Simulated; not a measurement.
# PbNi6O8, r2SCAN: a self-consistent calculation at fixed positions

Program: an electronic-structure code (development build), plane waves with its own PAW datasets. The cell is a known structure type with other elements put in, at an estimated volume. It was generated, and needn't be a real material.

## Input

Lengths are in Å, energies in eV and positions fractional. Keys for the starting density, mixing and convergence are left out.

```yaml
crystal:
  lattice:
    - [0.0, 4.515863, 4.515863]
    - [4.515863, 0.0, 4.515863]
    - [4.515863, 4.515863, 0.0]
  atoms:
    - { symbol: Pb, position: [0.0, 0.0, 0.0] }
    - { symbol: Ni, position: [0.5, 0.0, 0.0] }
    - { symbol: Ni, position: [0.5, 0.0, 0.5] }
    - { symbol: Ni, position: [0.0, 0.5, 0.5] }
    - { symbol: Ni, position: [0.0, 0.5, 0.0] }
    - { symbol: Ni, position: [0.5, 0.5, 0.0] }
    - { symbol: Ni, position: [0.0, 0.0, 0.5] }
    - { symbol: O, position: [0.145, 0.145, 0.145] }
    - { symbol: O, position: [0.435, 0.855, 0.855] }
    - { symbol: O, position: [0.145, 0.145, 0.565] }
    - { symbol: O, position: [0.855, 0.435, 0.855] }
    - { symbol: O, position: [0.565, 0.145, 0.145] }
    - { symbol: O, position: [0.855, 0.855, 0.855] }
    - { symbol: O, position: [0.145, 0.565, 0.145] }
    - { symbol: O, position: [0.855, 0.855, 0.435] }
kpoints:
  mp_grid: { grid: [4, 4, 4], shift: [0.0, 0.0, 0.0] }
magnetization:
  spin_polarized: false
scf:
  occupations: { method: cold, width: 0.0102 }
  lower_state_search: "off"
hamiltonian:
  pseudopotentials: { kind: paw }
  xc: r2scan
basis:
  ecutwfc: 500
```

## Result

- Free energy: -51536.3499 eV per cell, -3435.7567 eV per atom (its zero depends on the PAW datasets)
- Energy extrapolated to zero smearing: -51536.3499 eV per cell
- Valence electrons: 170
- k-points at the start of the run: 8
- Spin: not polarised

Electrons near each atom are the smooth valence density's integral over a sphere (radii in Å: Pb 1.40, Ni 1.38, O 0.95). The spheres may overlap, only waves up to 11 Å⁻¹ are summed, and the values aren't ionic charges.

| Atom | Electrons |
|---|---|
| Pb 1 | 12.19 |
| Ni 2 | 18.45 |
| Ni 3 | 18.45 |
| Ni 4 | 18.45 |
| Ni 5 | 18.45 |
| Ni 6 | 18.45 |
| Ni 7 | 18.45 |
| O 8 | 5.76 |
| O 9 | 5.76 |
| O 10 | 5.76 |
| O 11 | 5.76 |
| O 12 | 5.76 |
| O 13 | 5.76 |
| O 14 | 5.76 |
| O 15 | 5.76 |

Long-wave Fourier components of the smooth valence density, as its integral over the cell times exp(-iG·r), in electrons:

| h k l | d, Å | Re | Im |
|---|---|---|---|
| 0 0 1 | 5.215 | 20.9 | 0.00 |
| 0 1 0 | 5.215 | 20.9 | 0.00 |
| 1 0 0 | 5.215 | 20.9 | 0.00 |
| 1 1 1 | 5.215 | 20.9 | 0.00 |
| 0 1 1 | 4.516 | -31.6 | 0.00 |
| 1 0 1 | 4.516 | -31.6 | 0.00 |
| 1 1 0 | 4.516 | -31.6 | 0.00 |
| 0 1 -1 | 3.193 | -17.6 | 0.00 |
| 1 0 -1 | 3.193 | -17.6 | 0.00 |
| 1 1 2 | 3.193 | -17.6 | 0.00 |
| 1 2 1 | 3.193 | -17.6 | 0.00 |
| 1 -1 0 | 3.193 | -17.6 | 0.00 |
| 2 1 1 | 3.193 | -17.6 | 0.00 |
| 0 1 2 | 2.723 | -4.62 | 0.00 |

This state isn't known to be the ground state.
